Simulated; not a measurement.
# Mg2Au4O6, revPBE: a self-consistent calculation at fixed positions

Program: an electronic-structure code (development build), plane waves with its own PAW datasets. The cell is a known structure type with other elements put in, then strained and with its atoms displaced. It was generated, and needn't be a real material.

## Input

Lengths are in Å, energies in eV and positions fractional. Keys for the starting density, mixing and convergence are left out.

```yaml
crystal:
  lattice:
    - [4.184401, 0.012948, 0.033994]
    - [0.030266, 9.827547, 0.417331]
    - [0.02711, 0.142384, 3.500647]
  atoms:
    - { symbol: Mg, position: [0.248643, 0.246229, 0.369526] }
    - { symbol: Mg, position: [0.75914, 0.75425, 0.598995] }
    - { symbol: Au, position: [0.764247, 0.082516, 0.843945] }
    - { symbol: Au, position: [0.760512, 0.413841, 0.817564] }
    - { symbol: Au, position: [0.239704, 0.909056, 0.153333] }
    - { symbol: Au, position: [0.247673, 0.582514, 0.160302] }
    - { symbol: O, position: [0.748114, 0.245595, 0.435612] }
    - { symbol: O, position: [0.252536, 0.741854, 0.584026] }
    - { symbol: O, position: [0.239263, 0.087848, 0.886534] }
    - { symbol: O, position: [0.245878, 0.404258, 0.865268] }
    - { symbol: O, position: [0.738404, 0.91072, 0.148276] }
    - { symbol: O, position: [0.772331, 0.59328, 0.121572] }
kpoints:
  mp_grid: { grid: [4, 2, 5], shift: [0.5, 0.0, 0.0] }
magnetization:
  spin_polarized: false
scf:
  occupations: { method: fermi_dirac }
  lower_state_search: "off"
hamiltonian:
  pseudopotentials: { kind: paw }
  xc: revpbe
basis:
  ecutwfc: 420
```

## Result

- Free energy: -59891.5738 eV per cell, -4990.9645 eV per atom (its zero depends on the PAW datasets)
- Energy extrapolated to zero smearing: -59891.5547 eV per cell
- Valence electrons: 132
- k-points at the start of the run: 20
- Spin: not polarised

Electrons near each atom are the smooth valence density's integral over a sphere (radii in Å: Mg 1.40, Au 1.40, O 0.95). The spheres may overlap, only waves up to 11 Å⁻¹ are summed, and the values aren't ionic charges.

| Atom | Electrons |
|---|---|
| Mg 1 | 9.12 |
| Mg 2 | 9.19 |
| Au 3 | 18.37 |
| Au 4 | 18.02 |
| Au 5 | 18.30 |
| Au 6 | 18.06 |
| O 7 | 5.66 |
| O 8 | 5.64 |
| O 9 | 5.78 |
| O 10 | 5.68 |
| O 11 | 5.78 |
| O 12 | 5.68 |

Long-wave Fourier components of the smooth valence density, as its integral over the cell times exp(-iG·r), in electrons:

| h k l | d, Å | Re | Im |
|---|---|---|---|
| 0 1 0 | 9.802 | 0.27 | 0.43 |
| 0 2 0 | 4.901 | 10.9 | 0.42 |
| 1 0 0 | 4.184 | 4.60 | -0.12 |
| 1 1 0 | 3.855 | 12.4 | 0.75 |
| 1 -1 0 | 3.841 | -12.0 | 1.12 |
| 0 0 1 | 3.491 | 20.4 | -0.06 |
| 0 1 1 | 3.378 | 17.4 | -1.05 |
| 0 3 0 | 3.268 | -0.89 | -0.03 |
| 0 1 -1 | 3.206 | -13.4 | 1.21 |
| 1 2 0 | 3.190 | 0.87 | 0.00 |
| 1 -2 0 | 3.174 | 1.69 | 1.33 |
| 0 2 1 | 2.962 | 33.0 | 0.31 |
| 0 2 -1 | 2.738 | 33.5 | -2.08 |
| 1 0 1 | 2.701 | -27.6 | -2.02 |

This state isn't known to be the ground state.
